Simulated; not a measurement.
# MnSbPd2, PBE: a self-consistent calculation at fixed positions

Program: an electronic-structure code (development build), plane waves with its own PAW datasets. The cell matches entry 1538225 of the Crystallography Open Database, at 1.029 times its volume per atom.

## Input

Lengths are in Å, energies in eV and positions fractional. Keys for the starting density, mixing and convergence are left out.

```yaml
crystal:
  lattice:
    - [0.0, 3.242594, 3.242594]
    - [3.242594, 0.0, 3.242594]
    - [3.242594, 3.242594, 0.0]
  atoms:
    - { symbol: Mn, position: [0.0, 0.0, 0.0] }
    - { symbol: Sb, position: [0.5, 0.5, 0.5] }
    - { symbol: Pd, position: [0.25, 0.25, 0.25] }
    - { symbol: Pd, position: [0.75, 0.75, 0.75] }
kpoints:
  mp_grid: { grid: [5, 5, 5], shift: [0.0, 0.0, 0.0] }
magnetization:
  spin_polarized: false
scf:
  occupations: { method: fermi_dirac, width: 0.0314 }
  lower_state_search: "off"
hamiltonian:
  pseudopotentials: { kind: paw }
  xc: pbe
basis:
  ecutwfc: 420
```

## Result

- Free energy: -24328.0451 eV per cell, -6082.0113 eV per atom (its zero depends on the PAW datasets)
- Energy extrapolated to zero smearing: -24328.0208 eV per cell
- Valence electrons: 66
- k-points at the start of the run: 10
- Spin: not polarised

Electrons near each atom are the smooth valence density's integral over a sphere (radii in Å: Mn 1.40, Sb 1.40, Pd 1.40). The spheres may overlap, only waves up to 11 Å⁻¹ are summed, and the values aren't ionic charges.

| Atom | Electrons |
|---|---|
| Mn 1 | 14.18 |
| Sb 2 | 13.11 |
| Pd 3 | 17.33 |
| Pd 4 | 17.33 |

Long-wave Fourier components of the smooth valence density, as its integral over the cell times exp(-iG·r), in electrons:

| h k l | d, Å | Re | Im |
|---|---|---|---|
| 0 0 1 | 3.744 | 1.32 | 0.00 |
| 0 1 0 | 3.744 | 1.32 | 0.00 |
| 1 0 0 | 3.744 | 1.32 | 0.00 |
| 1 1 1 | 3.744 | 1.32 | 0.00 |
| 0 1 1 | 3.243 | -4.45 | 0.00 |
| 1 0 1 | 3.243 | -4.45 | 0.00 |
| 1 1 0 | 3.243 | -4.45 | 0.00 |
| 0 1 -1 | 2.293 | 33.2 | 0.00 |
| 1 0 -1 | 2.293 | 33.2 | 0.00 |
| 1 1 2 | 2.293 | 33.2 | 0.00 |
| 1 2 1 | 2.293 | 33.2 | 0.00 |
| 1 -1 0 | 2.293 | 33.2 | 0.00 |
| 2 1 1 | 2.293 | 33.2 | 0.00 |
| 0 1 2 | 1.955 | 1.66 | 0.00 |

This state isn't known to be the ground state.
